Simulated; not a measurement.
# Al4O6, a composed functional: a self-consistent calculation at fixed positions

Program: an electronic-structure code (development build), plane waves with its own PAW datasets. The cell matches entry 1010951 of the Crystallography Open Database, at 1.019 times its volume per atom.

## Input

Lengths are in Å, energies in eV and positions fractional. Keys for the starting density, mixing and convergence are left out.

```yaml
crystal:
  lattice:
    - [2.220966, -4.242, 0.0]
    - [0.0, 2.702409, -3.952752]
    - [2.940585, 4.242, 0.0]
  atoms:
    - { symbol: Al, position: [0.35, 0.65, 0.05] }
    - { symbol: Al, position: [0.15, 0.85, 0.45] }
    - { symbol: Al, position: [0.65, 0.35, 0.95] }
    - { symbol: Al, position: [0.85, 0.15, 0.55] }
    - { symbol: O, position: [0.95, 0.75, 0.75] }
    - { symbol: O, position: [0.25, 0.45, 0.75] }
    - { symbol: O, position: [0.55, 0.05, 0.75] }
    - { symbol: O, position: [0.05, 0.25, 0.25] }
    - { symbol: O, position: [0.75, 0.55, 0.25] }
    - { symbol: O, position: [0.45, 0.95, 0.25] }
kpoints:
  mp_grid: { grid: [5, 5, 4], shift: [0.5, 0.5, 0.0] }
magnetization:
  spin_polarized: false
scf:
  occupations: { method: gaussian, width: 0.075 }
  lower_state_search: "off"
hamiltonian:
  pseudopotentials: { kind: paw }
  xc: { exchange: { slater: 0.8, b88: 0.2 }, correlation: vwn5 }
basis:
  ecutwfc: 420
```

## Result

- Free energy: -5457.9923 eV per cell, -545.7992 eV per atom (its zero depends on the PAW datasets)
- Energy extrapolated to zero smearing: -5457.9923 eV per cell
- Valence electrons: 48
- k-points at the start of the run: 33
- Spin: not polarised

Electrons near each atom are the smooth valence density's integral over a sphere (radii in Å: Al 1.40, O 0.95). The spheres may overlap, only waves up to 11 Å⁻¹ are summed, and the values aren't ionic charges.

| Atom | Electrons |
|---|---|
| Al 1 | 3.81 |
| Al 2 | 3.81 |
| Al 3 | 3.81 |
| Al 4 | 3.81 |
| O 5 | 5.89 |
| O 6 | 5.89 |
| O 7 | 5.89 |
| O 8 | 5.89 |
| O 9 | 5.89 |
| O 10 | 5.89 |

Long-wave Fourier components of the smooth valence density, as its integral over the cell times exp(-iG·r), in electrons:

| h k l | d, Å | Re | Im |
|---|---|---|---|
| 1 0 -1 | 3.502 | -4.73 | 0.00 |
| 1 -1 0 | 3.502 | -4.73 | 0.00 |
| 0 1 1 | 3.502 | -4.73 | 0.00 |
| 1 0 1 | 2.567 | 2.55 | 0.00 |
| 0 1 -1 | 2.567 | 2.55 | 0.00 |
| 1 -1 -2 | 2.567 | 2.55 | 0.00 |
| 2 -1 -1 | 2.394 | -10.5 | 0.00 |
| 1 1 0 | 2.394 | -10.5 | 0.00 |
| 1 -2 -1 | 2.394 | -10.5 | 0.00 |
| 0 0 2 | 2.179 | -20.6 | 0.00 |
| 2 -1 0 | 2.098 | 16.4 | 0.00 |
| 2 -1 -2 | 2.098 | -16.4 | 0.00 |
| 1 1 1 | 2.098 | -16.4 | 0.00 |
| 1 1 -1 | 2.098 | 16.4 | 0.00 |

This state isn't known to be the ground state.
